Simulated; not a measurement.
# O2H2, a composed functional: a self-consistent calculation at fixed positions

Program: an electronic-structure code (development build), plane waves with its own PAW datasets. The system is an isolated atom, molecule or cluster in a periodic box.

## Input

Lengths are in Å, energies in eV and positions fractional. Keys for the starting density, mixing and convergence are left out.

```yaml
crystal:
  lattice:
    - [11.83477, 0.0, 0.0]
    - [0.0, 11.747196, 0.0]
    - [0.0, 0.0, 12.594686]
  atoms:
    - { symbol: O, position: [0.549292834, 0.545932888, 0.498410959] }
    - { symbol: O, position: [0.529136417, 0.462758644, 0.564852648] }
    - { symbol: H, position: [0.532471414, 0.508157463, 0.42351319] }
    - { symbol: H, position: [0.450707166, 0.454067112, 0.57648681] }
kpoints:
  mp_grid: { grid: [1, 1, 1], shift: [0.0, 0.0, 0.0] }
magnetization:
  spin_polarized: false
scf:
  occupations: { method: fermi_dirac }
  lower_state_search: "off"
hamiltonian:
  pseudopotentials: { kind: paw }
  xc:
    exchange: { pbe: { weight: 1.0, kappa: 0.918, mu: 0.2763 } }
    correlation: lda
basis:
  ecutwfc: 420
```

## Result

- Free energy: -1189.3779 eV per cell, -297.3445 eV per atom (its zero depends on the PAW datasets)
- Energy extrapolated to zero smearing: -1189.3779 eV per cell
- Valence electrons: 14
- k-points at the start of the run: 1
- Spin: not polarised

Electrons near each atom are the smooth valence density's integral over a sphere (radii in Å: O 0.95, H 0.66). The spheres may overlap, only waves up to 11 Å⁻¹ are summed, and the values aren't ionic charges.

| Atom | Electrons |
|---|---|
| O 1 | 5.98 |
| O 2 | 6.11 |
| H 3 | 0.86 |
| H 4 | 1.13 |

Long-wave Fourier components of the smooth valence density, as its integral over the cell times exp(-iG·r), in electrons:

| h k l | d, Å | Re | Im |
|---|---|---|---|
| 0 0 1 | 12.595 | -13.0 | 2.38 |
| 1 0 0 | 11.835 | -13.2 | 2.94 |
| 0 1 0 | 11.747 | -13.2 | 0.16 |
| 1 0 1 | 8.625 | 12.0 | -5.07 |
| 1 0 -1 | 8.625 | 12.6 | -0.51 |
| 0 1 1 | 8.591 | 12.9 | -2.53 |
| 0 1 -1 | 8.591 | 11.6 | 1.95 |
| 1 1 0 | 8.337 | 12.1 | -2.87 |
| 1 -1 0 | 8.337 | 12.7 | -2.65 |
| 1 1 1 | 6.952 | -11.6 | 5.09 |
| 1 1 -1 | 6.952 | -10.8 | 0.61 |
| 1 -1 1 | 6.952 | -11.0 | 4.45 |
| 1 -1 -1 | 6.952 | -12.8 | 0.33 |
| 0 0 2 | 6.297 | 10.5 | -4.06 |

This state isn't known to be the ground state.
